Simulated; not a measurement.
# NZr, PBE: a self-consistent calculation at fixed positions

Program: an electronic-structure code (development build), plane waves with its own PAW datasets. The cell is a known structure type with other elements put in, then strained and with its atoms displaced. It was generated, and needn't be a real material.

## Input

Lengths are in Å, energies in eV and positions fractional. Keys for the starting density, mixing and convergence are left out.

```yaml
crystal:
  lattice:
    - [-0.005156, 2.23473, 2.173511]
    - [2.195639, 0.040873, 2.127482]
    - [2.203063, 2.196125, 0.033449]
  atoms:
    - { symbol: "N", position: [0.94641, 0.991497, 0.111404] }
    - { symbol: Zr, position: [0.535759, 0.429748, 0.537374] }
kpoints:
  mp_grid: { grid: [7, 7, 7], shift: [0.0, 0.0, 0.5] }
magnetization:
  spin_polarized: false
scf:
  occupations: { method: fermi_dirac }
  lower_state_search: "off"
hamiltonian:
  pseudopotentials: { kind: paw }
  xc: pbe
basis:
  ecutwfc: 420
```

## Result

- Free energy: -4569.9208 eV per cell, -2284.9604 eV per atom (its zero depends on the PAW datasets)
- Energy extrapolated to zero smearing: -4569.9107 eV per cell
- Valence electrons: 17
- k-points at the start of the run: 172
- Spin: not polarised

Electrons near each atom are the smooth valence density's integral over a sphere (radii in Å: N 1.02, Zr 1.40). The spheres may overlap, only waves up to 11 Å⁻¹ are summed, and the values aren't ionic charges.

| Atom | Electrons |
|---|---|
| N 1 | 5.27 |
| Zr 2 | 11.06 |

Long-wave Fourier components of the smooth valence density, as its integral over the cell times exp(-iG·r), in electrons:

| h k l | d, Å | Re | Im |
|---|---|---|---|
| 1 0 0 | 2.548 | -1.92 | 2.09 |
| 1 1 1 | 2.540 | -2.00 | -0.83 |
| 0 0 1 | 2.487 | -2.34 | -0.80 |
| 0 1 0 | 2.476 | -1.31 | -1.85 |
| 0 1 1 | 2.202 | 5.75 | -0.74 |
| 1 0 1 | 2.194 | 5.75 | -2.58 |
| 1 1 0 | 2.133 | 5.71 | 1.68 |
| 2 1 1 | 1.558 | 2.80 | -0.34 |
| 1 1 2 | 1.555 | 2.14 | -1.44 |
| 1 -1 0 | 1.553 | 2.40 | -0.59 |
| 1 0 -1 | 1.536 | 2.07 | 1.05 |
| 1 2 1 | 1.528 | 2.43 | 0.29 |
| 0 1 -1 | 1.502 | 1.89 | 1.64 |
| 2 0 1 | 1.334 | 0.08 | 0.51 |

This state isn't known to be the ground state.
